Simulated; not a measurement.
# Si4S4, PBE: a self-consistent calculation at fixed positions

Program: an electronic-structure code (development build), plane waves with its own PAW datasets. The cell is a known structure type with other elements put in, at an estimated volume. It was generated, and needn't be a real material. It carries a charge of -1 e.

## Input

Lengths are in Å, energies in eV and positions fractional. Keys for the starting density, mixing and convergence are left out.

```yaml
crystal:
  lattice:
    - [4.064612, 0.0, 0.0]
    - [0.0, 9.735673, 0.0]
    - [0.0, 0.0, 3.60445]
  atoms:
    - { symbol: Si, position: [0.125, 0.121, 0.0], spin: 0.125 }
    - { symbol: Si, position: [0.875, 0.879, 0.0], spin: 0.125 }
    - { symbol: Si, position: [0.625, 0.379, 0.5], spin: 0.125 }
    - { symbol: Si, position: [0.375, 0.621, 0.5], spin: 0.125 }
    - { symbol: S, position: [0.995, 0.355, 0.0], spin: 0.125 }
    - { symbol: S, position: [0.005, 0.645, 0.0], spin: 0.125 }
    - { symbol: S, position: [0.495, 0.145, 0.5], spin: 0.125 }
    - { symbol: S, position: [0.505, 0.855, 0.5], spin: 0.125 }
kpoints:
  mp_grid: { grid: [5, 2, 5], shift: [0.5, 0.5, 0.5] }
magnetization:
  spin_polarized: true
scf:
  occupations: { method: fermi_dirac, width: 0.0535 }
hamiltonian:
  pseudopotentials: { kind: paw }
  xc: pbe
basis:
  ecutwfc: 420
total_charge: -1.0
```

## Result

- Free energy: -6141.4892 eV per cell, -767.6861 eV per atom (its zero depends on the PAW datasets)
- Energy extrapolated to zero smearing: -6141.4675 eV per cell
- Valence electrons: 41
- k-points at the start of the run: 9
- Spin: collinear, with every site's spin moment under 0.01 μB

Electrons near each atom are the smooth valence density's integral over a sphere (radii in Å: Si 1.40, S 1.32). The spheres may overlap, only waves up to 11 Å⁻¹ are summed, and the values aren't ionic charges.

| Atom | Electrons |
|---|---|
| Si 1 | 3.39 |
| Si 2 | 3.39 |
| Si 3 | 3.39 |
| Si 4 | 3.39 |
| S 5 | 5.49 |
| S 6 | 5.49 |
| S 7 | 5.49 |
| S 8 | 5.49 |

Long-wave Fourier components of the smooth valence density, as the integral over the cell of the density times exp(-iG·r), in electrons:

| h k l | d, Å | Re | Im |
|---|---|---|---|
| 0 2 0 | 4.868 | -3.80 | 0.00 |
| 1 1 0 | 3.751 | -4.99 | 0.00 |
| 1 -1 0 | 3.751 | -4.99 | 0.00 |
| 0 1 1 | 3.380 | -3.59 | 0.00 |
| 0 1 -1 | 3.380 | -3.59 | 0.00 |
| 1 2 0 | 3.120 | -3.42 | 0.00 |
| 1 -2 0 | 3.120 | 3.42 | 0.00 |
| 1 0 1 | 2.697 | 10.9 | 0.00 |
| 1 0 -1 | 2.697 | 10.9 | 0.00 |
| 1 1 1 | 2.599 | -0.92 | 0.00 |
| 1 1 -1 | 2.599 | -0.92 | 0.00 |
| 1 -1 1 | 2.599 | 0.92 | 0.00 |
| 1 -1 -1 | 2.599 | 0.92 | 0.00 |
| 1 3 0 | 2.536 | 5.81 | 0.00 |

This state isn't known to be the ground state.
